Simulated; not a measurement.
# Cs2PtCl6, HSE06: a self-consistent calculation at fixed positions

Program: an electronic-structure code (development build), plane waves with its own PAW datasets. The cell is strained, with displaced atoms. It was generated, and needn't be a real material.

## Input

Lengths are in Å, energies in eV and positions fractional. Keys for the starting density, mixing and convergence are left out.

```yaml
crystal:
  lattice:
    - [0.124731, 4.827519, 4.957898]
    - [4.87779, -0.001141, 5.08377]
    - [4.898081, 4.973683, -0.021433]
  atoms:
    - { symbol: Cs, position: [0.259729, 0.225458, 0.264469] }
    - { symbol: Cs, position: [0.7622, 0.759813, 0.724137] }
    - { symbol: Pt, position: [0.003137, 0.01971, 0.998988] }
    - { symbol: Cl, position: [0.765786, 0.231736, 0.235299] }
    - { symbol: Cl, position: [0.217645, 0.77326, 0.239299] }
    - { symbol: Cl, position: [0.261891, 0.763948, 0.732689] }
    - { symbol: Cl, position: [0.765039, 0.230173, 0.782031] }
    - { symbol: Cl, position: [0.265834, 0.235015, 0.738422] }
    - { symbol: Cl, position: [0.764215, 0.744453, 0.226752] }
kpoints:
  mp_grid: { grid: [2, 2, 2], shift: [0, 0, 0] }
magnetization:
  spin_polarized: false
scf:
  occupations: { method: fermi_dirac }
hamiltonian:
  pseudopotentials: { kind: paw }
  xc: hse06
basis:
  ecutwfc: 420
```

## Result

The hybrid ran on the mesh above. Its free energy and density were then corrected to a 3×3×3 mesh, by adding the change that a PBE run showed between the two meshes.

- Free energy: -30367.9363 eV per cell, -3374.2151 eV per atom (its zero depends on the PAW datasets)
- Valence electrons: 78
- k-points at the start of the run: 8
- Spin: not polarised

Electrons near each atom are the smooth valence density's integral over a sphere (radii in Å: Cs 1.40, Pt 1.40, Cl 1.28). The spheres may overlap, only waves up to 11 Å⁻¹ are summed, and the values aren't ionic charges.

| Atom | Electrons |
|---|---|
| Cs 1 | 6.72 |
| Cs 2 | 6.72 |
| Pt 3 | 17.19 |
| Cl 4 | 6.39 |
| Cl 5 | 6.34 |
| Cl 6 | 6.20 |
| Cl 7 | 6.34 |
| Cl 8 | 6.20 |
| Cl 9 | 6.15 |

Long-wave Fourier components of the smooth valence density, as the integral over the cell of the density times exp(-iG·r), in electrons:

| h k l | d, Å | Re | Im |
|---|---|---|---|
| 0 0 1 | 5.750 | 15.6 | 0.00 |
| 1 1 1 | 5.719 | 17.8 | -1.99 |
| 0 1 0 | 5.714 | 19.6 | -1.68 |
| 1 0 0 | 5.525 | 17.0 | -0.25 |
| 1 1 0 | 5.029 | 13.7 | -1.85 |
| 1 0 1 | 4.898 | 14.2 | 0.63 |
| 0 1 1 | 4.823 | 13.5 | -2.84 |
| 0 1 -1 | 3.563 | 11.5 | -2.35 |
| 1 2 1 | 3.520 | 11.2 | -4.57 |
| 1 1 2 | 3.490 | 11.3 | 0.01 |
| 2 1 1 | 3.457 | 11.4 | -2.93 |
| 1 0 -1 | 3.443 | 11.3 | 3.14 |
| 1 -1 0 | 3.386 | 11.1 | -0.57 |
| 1 2 0 | 3.049 | 10.9 | -2.98 |

This state isn't known to be the ground state.
